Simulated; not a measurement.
# Rh3Sn3N3, a composed functional: a self-consistent calculation at fixed positions

Program: an electronic-structure code (development build), plane waves with its own PAW datasets. The cell is a known structure type with other elements put in, then strained and with its atoms displaced. It was generated, and needn't be a real material.

## Input

Lengths are in Å, energies in eV and positions fractional. Keys for the starting density, mixing and convergence are left out.

```yaml
crystal:
  lattice:
    - [6.706635, 0.032359, -0.055295]
    - [-3.325294, 5.771795, -0.010681]
    - [-0.028388, -0.022722, 3.445565]
  atoms:
    - { symbol: Rh, position: [0.674521, 0.327906, 0.509183] }
    - { symbol: Rh, position: [0.331841, 0.663062, 0.493159] }
    - { symbol: Sn, position: [0.26404, 0.000426, 0.51291] }
    - { symbol: Sn, position: [0.736528, 0.741927, 0.493] }
    - { symbol: Sn, position: [0.995105, 0.253962, 0.491475] }
    - { symbol: Rh, position: [0.001307, 0.004807, 0.00552] }
    - { symbol: "N", position: [0.599036, 0.004017, 0.994667] }
    - { symbol: "N", position: [0.409342, 0.404033, 0.99758] }
    - { symbol: "N", position: [0.009367, 0.593663, 0.996566] }
kpoints:
  mp_grid: { grid: [3, 3, 5], shift: [0.0, 0.5, 0.0] }
magnetization:
  spin_polarized: false
scf:
  occupations: { method: fermi_dirac }
  lower_state_search: "off"
hamiltonian:
  pseudopotentials: { kind: paw }
  xc: { exchange: { b88: 0.51, rpw86: 0.49 }, correlation: lda }
basis:
  ecutwfc: 420
```

## Result

- Free energy: -38963.5951 eV per cell, -4329.2883 eV per atom (its zero depends on the PAW datasets)
- Energy extrapolated to zero smearing: -38963.5106 eV per cell
- Valence electrons: 108
- k-points at the start of the run: 23
- Spin: not polarised

Electrons near each atom are the smooth valence density's integral over a sphere (radii in Å: Rh 1.40, Sn 1.40, N 1.02). The spheres may overlap, only waves up to 11 Å⁻¹ are summed, and the values aren't ionic charges.

| Atom | Electrons |
|---|---|
| Rh 1 | 16.23 |
| Rh 2 | 16.22 |
| Sn 3 | 12.58 |
| Sn 4 | 12.57 |
| Sn 5 | 12.71 |
| Rh 6 | 17.03 |
| N 7 | 4.44 |
| N 8 | 4.42 |
| N 9 | 4.42 |

Long-wave Fourier components of the smooth valence density, as its integral over the cell times exp(-iG·r), in electrons:

| h k l | d, Å | Re | Im |
|---|---|---|---|
| 1 0 0 | 5.826 | 7.54 | 0.46 |
| 0 1 0 | 5.787 | 8.04 | -1.08 |
| 1 -1 0 | 5.779 | 6.08 | 1.62 |
| 0 0 1 | 3.445 | -27.7 | -0.14 |
| 1 1 0 | 3.358 | 21.2 | -11.4 |
| 2 -1 0 | 3.353 | 19.3 | 10.8 |
| 1 -2 0 | 3.331 | 20.8 | -12.1 |
| 1 0 -1 | 2.993 | 12.0 | 0.35 |
| 0 1 -1 | 2.977 | 10.8 | -0.38 |
| 1 -1 -1 | 2.969 | 10.8 | 0.44 |
| 1 -1 1 | 2.949 | 14.7 | -1.54 |
| 0 1 1 | 2.943 | 12.3 | 0.13 |
| 1 0 1 | 2.939 | 11.9 | -1.54 |
| 2 0 0 | 2.913 | -2.96 | 0.34 |

This state isn't known to be the ground state.
